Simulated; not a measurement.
# RhZr, HSE06 with spin-orbit coupling: a self-consistent calculation at fixed positions

Program: an electronic-structure code (development build), plane waves with its own PAW datasets. The cell is a crystal's, with a point defect. It was generated, and needn't be a real material.

## Input

Lengths are in Å, energies in eV and positions fractional. Keys for the starting density, mixing and convergence are left out.

```yaml
crystal:
  lattice:
    - [3.355761, -0.062277, 0.083198]
    - [-0.062277, 3.315538, 0.105992]
    - [0.083198, 0.105992, 3.132108]
  atoms:
    - { symbol: Rh, position: [0.03455, 0.052433, 0.063391] }
    - { symbol: Zr, position: [0.457531, 0.537624, 0.472394] }
kpoints:
  mp_grid: { grid: [3, 3, 4], shift: [0, 0, 0] }
magnetization:
  noncollinear: true
  spin_orbit: true
scf:
  occupations: { method: fermi_dirac }
hamiltonian:
  pseudopotentials: { kind: paw_fr }
  xc: hse06
basis:
  ecutwfc: 420
```

## Result

The hybrid ran on the mesh above. Its free energy and density were then corrected to a 5×5×6 mesh, by adding the change that a PBE run showed between the two meshes.

- Free energy: -10590.3131 eV per cell, -5295.1565 eV per atom (its zero depends on the PAW datasets)
- Valence electrons: 29
- k-points at the start of the run: 19
- Spin: spinor wavefunctions, with every site's spin moment under 0.01 μB

Electrons near each atom are the smooth valence density's integral over a sphere (radii in Å: Rh 1.40, Zr 1.40). The spheres may overlap, only waves up to 11 Å⁻¹ are summed, and the values aren't ionic charges.

| Atom | Electrons |
|---|---|
| Rh 1 | 16.54 |
| Zr 2 | 10.17 |

Long-wave Fourier components of the smooth valence density, as its integral over the cell times exp(-iG·r), in electrons:

| h k l | d, Å | Re | Im |
|---|---|---|---|
| 1 0 0 | 3.350 | 5.06 | -4.33 |
| 0 1 0 | 3.308 | 4.65 | -2.24 |
| 0 0 1 | 3.124 | 4.19 | -5.43 |
| 1 -1 0 | 2.402 | 12.3 | 3.04 |
| 0 1 1 | 2.352 | 10.4 | -5.80 |
| 1 0 1 | 2.348 | 10.5 | -3.04 |
| 1 1 0 | 2.308 | 11.0 | -4.10 |
| 1 0 -1 | 2.227 | 11.4 | 1.74 |
| 0 1 -1 | 2.199 | 11.0 | -0.96 |
| 1 1 1 | 1.935 | 0.73 | -5.63 |
| 1 -1 -1 | 1.914 | 2.60 | 2.05 |
| 1 -1 1 | 1.895 | 3.55 | -3.45 |
| 1 1 -1 | 1.786 | 2.90 | -0.43 |
| 2 0 0 | 1.675 | 6.10 | -1.00 |

This state isn't known to be the ground state.
